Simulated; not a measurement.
# Ge2GaRh2, r2SCAN with spin-orbit coupling: a self-consistent calculation at fixed positions

Program: an electronic-structure code (development build), plane waves with its own PAW datasets. The cell is a known structure type with other elements put in, at an estimated volume. It was generated, and needn't be a real material.

## Input

Lengths are in Å, energies in eV and positions fractional. Keys for the starting density, mixing and convergence are left out.

```yaml
crystal:
  lattice:
    - [0.0, 3.971404, 0.0]
    - [3.971404, 0.0, 0.0]
    - [1.985702, 1.985702, -4.99897]
  atoms:
    - { symbol: Ge, position: [0.372, 0.372, 0.256] }
    - { symbol: Ge, position: [0.628, 0.628, 0.744] }
    - { symbol: Ga, position: [0.0, 0.0, 0.0] }
    - { symbol: Rh, position: [0.75, 0.25, 0.5] }
    - { symbol: Rh, position: [0.25, 0.75, 0.5] }
kpoints:
  mp_grid: { grid: [5, 5, 4], shift: [0.0, 0.0, 0.5] }
magnetization:
  noncollinear: true
  spin_orbit: true
scf:
  occupations: { method: fermi_dirac }
hamiltonian:
  pseudopotentials: { kind: paw_fr }
  xc: r2scan
basis:
  ecutwfc: 500
```

## Result

- Free energy: -25205.3088 eV per cell, -5041.0618 eV per atom (its zero depends on the PAW datasets)
- Energy extrapolated to zero smearing: -25205.2669 eV per cell
- Valence electrons: 75
- k-points at the start of the run: 30
- Spin: spinor wavefunctions, with every site's spin moment under 0.01 μB

Electrons near each atom are the smooth valence density's integral over a sphere (radii in Å: Ge 1.40, Ga 1.40, Rh 1.40). The spheres may overlap, only waves up to 11 Å⁻¹ are summed, and the values aren't ionic charges.

| Atom | Electrons |
|---|---|
| Ge 1 | 13.64 |
| Ge 2 | 13.64 |
| Ga 3 | 11.74 |
| Rh 4 | 16.71 |
| Rh 5 | 16.71 |

Long-wave Fourier components of the smooth valence density, as its integral over the cell times exp(-iG·r), in electrons:

| h k l | d, Å | Re | Im |
|---|---|---|---|
| 0 0 1 | 4.999 | -18.3 | 0.00 |
| 0 1 0 | 3.691 | -4.89 | 0.00 |
| 0 1 1 | 3.691 | -4.89 | 0.00 |
| 1 0 0 | 3.691 | -4.89 | 0.00 |
| 1 0 1 | 3.691 | -4.89 | 0.00 |
| 1 1 1 | 2.808 | 7.07 | 0.00 |
| 1 -1 0 | 2.808 | 7.06 | 0.00 |
| 0 1 2 | 2.553 | 21.3 | 0.00 |
| 0 1 -1 | 2.553 | 21.3 | 0.00 |
| 1 0 2 | 2.553 | 21.3 | 0.00 |
| 1 0 -1 | 2.553 | 21.3 | 0.00 |
| 0 0 2 | 2.499 | 8.84 | 0.00 |
| 1 1 0 | 2.448 | 24.9 | 0.00 |
| 1 1 2 | 2.448 | 24.9 | 0.00 |

This state isn't known to be the ground state.
